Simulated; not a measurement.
# Tl2Ti2P2S10, a composed functional: a self-consistent calculation at fixed positions

Program: an electronic-structure code (development build), plane waves with its own PAW datasets. The cell matches entry 4000515 of the Crystallography Open Database, at 0.992 times its volume per atom.

## Input

Lengths are in Å, energies in eV and positions fractional. Keys for the starting density, mixing and convergence are left out.

```yaml
crystal:
  lattice:
    - [6.211149, 0.0, 0.0]
    - [-0.23597, 7.016982, 0.0]
    - [-1.193332, -2.555188, 8.533707]
  atoms:
    - { symbol: Tl, position: [0.27458, 0.31594, 0.5471] }
    - { symbol: Tl, position: [0.72542, 0.68406, 0.4529] }
    - { symbol: Ti, position: [0.5022, 0.2762, 0.0009] }
    - { symbol: Ti, position: [0.4978, 0.7238, 0.9991] }
    - { symbol: P, position: [0.723, 0.1032, 0.2715] }
    - { symbol: P, position: [0.277, 0.8968, 0.7285] }
    - { symbol: S, position: [0.3971, 0.0609, 0.1752] }
    - { symbol: S, position: [0.6029, 0.9391, 0.8248] }
    - { symbol: S, position: [0.333, 0.5428, 0.1337] }
    - { symbol: S, position: [0.667, 0.4572, 0.8663] }
    - { symbol: S, position: [0.8451, 0.3081, 0.1759] }
    - { symbol: S, position: [0.1549, 0.6919, 0.8241] }
    - { symbol: S, position: [0.1579, 0.1655, 0.8291] }
    - { symbol: S, position: [0.8421, 0.8345, 0.1709] }
    - { symbol: S, position: [0.7732, 0.185, 0.5029] }
    - { symbol: S, position: [0.2268, 0.815, 0.4971] }
kpoints:
  mp_grid: { grid: [3, 3, 2], shift: [0.5, 0.5, 0.5] }
magnetization:
  spin_polarized: false
scf:
  occupations: { method: fermi_dirac }
  lower_state_search: "off"
hamiltonian:
  pseudopotentials: { kind: paw }
  xc: { exchange: { rpw86: 0.27, pbe: 0.73 }, correlation: lda }
basis:
  ecutwfc: 420
```

## Result

- Free energy: -38969.6959 eV per cell, -2435.6060 eV per atom (its zero depends on the PAW datasets)
- Energy extrapolated to zero smearing: -38969.6939 eV per cell
- Valence electrons: 120
- k-points at the start of the run: 9
- Spin: not polarised

Electrons near each atom are the smooth valence density's integral over a sphere (radii in Å: Tl 1.40, Ti 1.40, P 1.39, S 1.32). The spheres may overlap, only waves up to 11 Å⁻¹ are summed, and the values aren't ionic charges.

| Atom | Electrons |
|---|---|
| Tl 1 | 11.15 |
| Tl 2 | 11.15 |
| Ti 3 | 11.12 |
| Ti 4 | 11.12 |
| P 5 | 5.71 |
| P 6 | 5.71 |
| S 7 | 5.52 |
| S 8 | 5.52 |
| S 9 | 5.42 |
| S 10 | 5.42 |
| S 11 | 5.51 |
| S 12 | 5.51 |
| S 13 | 5.50 |
| S 14 | 5.50 |
| S 15 | 5.51 |
| S 16 | 5.51 |

Long-wave Fourier components of the smooth valence density, as its integral over the cell times exp(-iG·r), in electrons:

| h k l | d, Å | Re | Im |
|---|---|---|---|
| 0 0 1 | 8.534 | 9.71 | 0.00 |
| 0 1 0 | 6.722 | -0.95 | 0.00 |
| 0 1 -1 | 6.218 | -0.48 | 0.00 |
| 1 0 0 | 6.139 | -25.6 | 0.00 |
| 1 0 -1 | 5.375 | -35.0 | 0.00 |
| 1 -1 0 | 4.711 | 7.66 | 0.00 |
| 0 1 1 | 4.670 | -1.38 | 0.00 |
| 1 0 1 | 4.667 | -4.57 | 0.00 |
| 1 1 -1 | 4.457 | 5.57 | 0.00 |
| 1 1 0 | 4.374 | -2.69 | 0.00 |
| 1 -1 1 | 4.286 | -3.58 | 0.00 |
| 0 0 2 | 4.267 | 21.2 | 0.00 |
| 0 1 -2 | 4.186 | -4.77 | 0.00 |
| 1 -1 -1 | 3.980 | -9.72 | 0.00 |

This state isn't known to be the ground state.
